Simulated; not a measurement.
# PbO4H4, r2SCAN: a self-consistent calculation at fixed positions

Program: an electronic-structure code (development build), plane waves with its own PAW datasets. The system is an isolated atom, molecule or cluster in a periodic box.

## Input

Lengths are in Å, energies in eV and positions fractional. Keys for the starting density, mixing and convergence are left out.

```yaml
crystal:
  lattice:
    - [13.170368, 0.0, 0.0]
    - [0.0, 12.857112, 0.0]
    - [0.0, 0.0, 11.35701]
  atoms:
    - { symbol: Pb, position: [0.511414075, 0.472164738, 0.458292337] }
    - { symbol: O, position: [0.52958423, 0.614761641, 0.372705232] }
    - { symbol: H, position: [0.515043651, 0.670780119, 0.417170398] }
    - { symbol: O, position: [0.363905536, 0.459373775, 0.410853783] }
    - { symbol: H, position: [0.321389424, 0.495533969, 0.462074713] }
    - { symbol: O, position: [0.507145114, 0.329219881, 0.538898594] }
    - { symbol: H, position: [0.483792589, 0.337106504, 0.627294768] }
    - { symbol: O, position: [0.66689218, 0.478297529, 0.502510152] }
    - { symbol: H, position: [0.678610576, 0.513756521, 0.58182035] }
kpoints:
  mp_grid: { grid: [1, 1, 1], shift: [0.0, 0.0, 0.0] }
magnetization:
  spin_polarized: false
scf:
  occupations: { method: methfessel_paxton, width: 0.0672 }
  lower_state_search: "off"
hamiltonian:
  pseudopotentials: { kind: paw }
  xc: r2scan
basis:
  ecutwfc: 500
```

## Result

- Free energy: -14252.7683 eV per cell, -1583.6409 eV per atom (its zero depends on the PAW datasets)
- Energy extrapolated to zero smearing: -14252.7683 eV per cell
- Valence electrons: 42
- k-points at the start of the run: 1
- Spin: not polarised

Electrons near each atom are the smooth valence density's integral over a sphere (radii in Å: Pb 1.40, O 0.95, H 0.66). The spheres may overlap, only waves up to 11 Å⁻¹ are summed, and the values aren't ionic charges.

| Atom | Electrons |
|---|---|
| Pb 1 | 12.20 |
| O 2 | 5.87 |
| H 3 | 1.24 |
| O 4 | 5.87 |
| H 5 | 1.15 |
| O 6 | 5.73 |
| H 7 | 0.85 |
| O 8 | 5.74 |
| H 9 | 0.92 |

Long-wave Fourier components of the smooth valence density, as its integral over the cell times exp(-iG·r), in electrons:

| h k l | d, Å | Re | Im |
|---|---|---|---|
| 1 0 0 | 13.170 | -34.6 | 3.08 |
| 0 1 0 | 12.857 | -34.8 | -5.94 |
| 0 0 1 | 11.357 | -36.8 | -9.14 |
| 1 1 0 | 9.200 | 26.8 | 2.24 |
| 1 -1 0 | 9.200 | 28.9 | -7.55 |
| 1 0 1 | 8.601 | 28.0 | 4.53 |
| 1 0 -1 | 8.601 | 32.1 | -11.1 |
| 0 1 1 | 8.512 | 34.3 | 15.0 |
| 0 1 -1 | 8.512 | 26.9 | -2.00 |
| 1 1 1 | 7.149 | -25.5 | -8.66 |
| 1 1 -1 | 7.149 | -22.0 | 3.49 |
| 1 -1 1 | 7.149 | -18.9 | -0.01 |
| 1 -1 -1 | 7.149 | -30.9 | 16.9 |
| 2 0 0 | 6.585 | 19.3 | -3.52 |

This state isn't known to be the ground state.
